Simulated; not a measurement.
# OsF6Na, a composed functional: a self-consistent calculation at fixed positions

Program: an electronic-structure code (development build), plane waves with its own PAW datasets. The cell is a known structure type with other elements put in, at an estimated volume. It was generated, and needn't be a real material.

## Input

Lengths are in Å, energies in eV and positions fractional. Keys for the starting density, mixing and convergence are left out.

```yaml
crystal:
  lattice:
    - [4.689288, 0.0, 0.0]
    - [-0.5861, 4.652514, 0.0]
    - [-0.5861, -0.664562, 4.604813]
  atoms:
    - { symbol: Os, position: [0.0, 0.0, 0.0] }
    - { symbol: F, position: [0.717, 0.789, 0.103] }
    - { symbol: F, position: [0.103, 0.717, 0.789] }
    - { symbol: F, position: [0.789, 0.103, 0.717] }
    - { symbol: F, position: [0.283, 0.211, 0.897] }
    - { symbol: F, position: [0.897, 0.283, 0.211] }
    - { symbol: F, position: [0.211, 0.897, 0.283] }
    - { symbol: Na, position: [0.5, 0.5, 0.5] }
kpoints:
  mp_grid: { grid: [2, 2, 2], shift: [0, 0, 0] }
magnetization:
  spin_polarized: false
scf:
  occupations: { method: gaussian, width: 0.024 }
hamiltonian:
  pseudopotentials: { kind: paw }
  xc: { exchange: pbesol, correlation: pbesol, exx: { coeff: 0.185 } }
basis:
  ecutwfc: 420
```

## Result

The hybrid ran on the mesh above. Its free energy and density were then corrected to a 4×4×4 mesh, by adding the change that a PBEsol run showed between the two meshes.

- Free energy: -17562.5598 eV per cell, -2195.3200 eV per atom (its zero depends on the PAW datasets)
- Valence electrons: 67
- k-points at the start of the run: 4
- Spin: not polarised

Electrons near each atom are the smooth valence density's integral over a sphere (radii in Å: Os 1.40, F 0.96, Na 1.40). The spheres may overlap, only waves up to 11 Å⁻¹ are summed, and the values aren't ionic charges.

| Atom | Electrons |
|---|---|
| Os 1 | 18.87 |
| F 2 | 6.93 |
| F 3 | 6.93 |
| F 4 | 6.93 |
| F 5 | 6.93 |
| F 6 | 6.93 |
| F 7 | 6.93 |
| Na 8 | 8.08 |

Long-wave Fourier components of the smooth valence density, as its integral over the cell times exp(-iG·r), in electrons:

| h k l | d, Å | Re | Im |
|---|---|---|---|
| 1 0 0 | 4.605 | 15.0 | 0.00 |
| 0 0 1 | 4.605 | 15.0 | 0.00 |
| 0 1 0 | 4.605 | 15.0 | 0.00 |
| 1 0 -1 | 3.517 | 14.2 | 0.00 |
| 0 1 -1 | 3.517 | 14.2 | 0.00 |
| 1 -1 0 | 3.517 | 14.2 | 0.00 |
| 1 1 0 | 3.046 | 17.8 | 0.00 |
| 0 1 1 | 3.046 | 17.8 | 0.00 |
| 1 0 1 | 3.046 | 17.8 | 0.00 |
| 1 1 -1 | 2.795 | 8.34 | 0.00 |
| 1 -1 1 | 2.795 | 8.34 | 0.00 |
| 1 -1 -1 | 2.795 | 8.34 | 0.00 |
| 1 1 1 | 2.345 | -21.1 | 0.00 |
| 2 0 0 | 2.302 | -1.69 | 0.00 |

A later search on this cell and these settings reached a state 45 meV per atom lower, so the state above isn't the ground state.
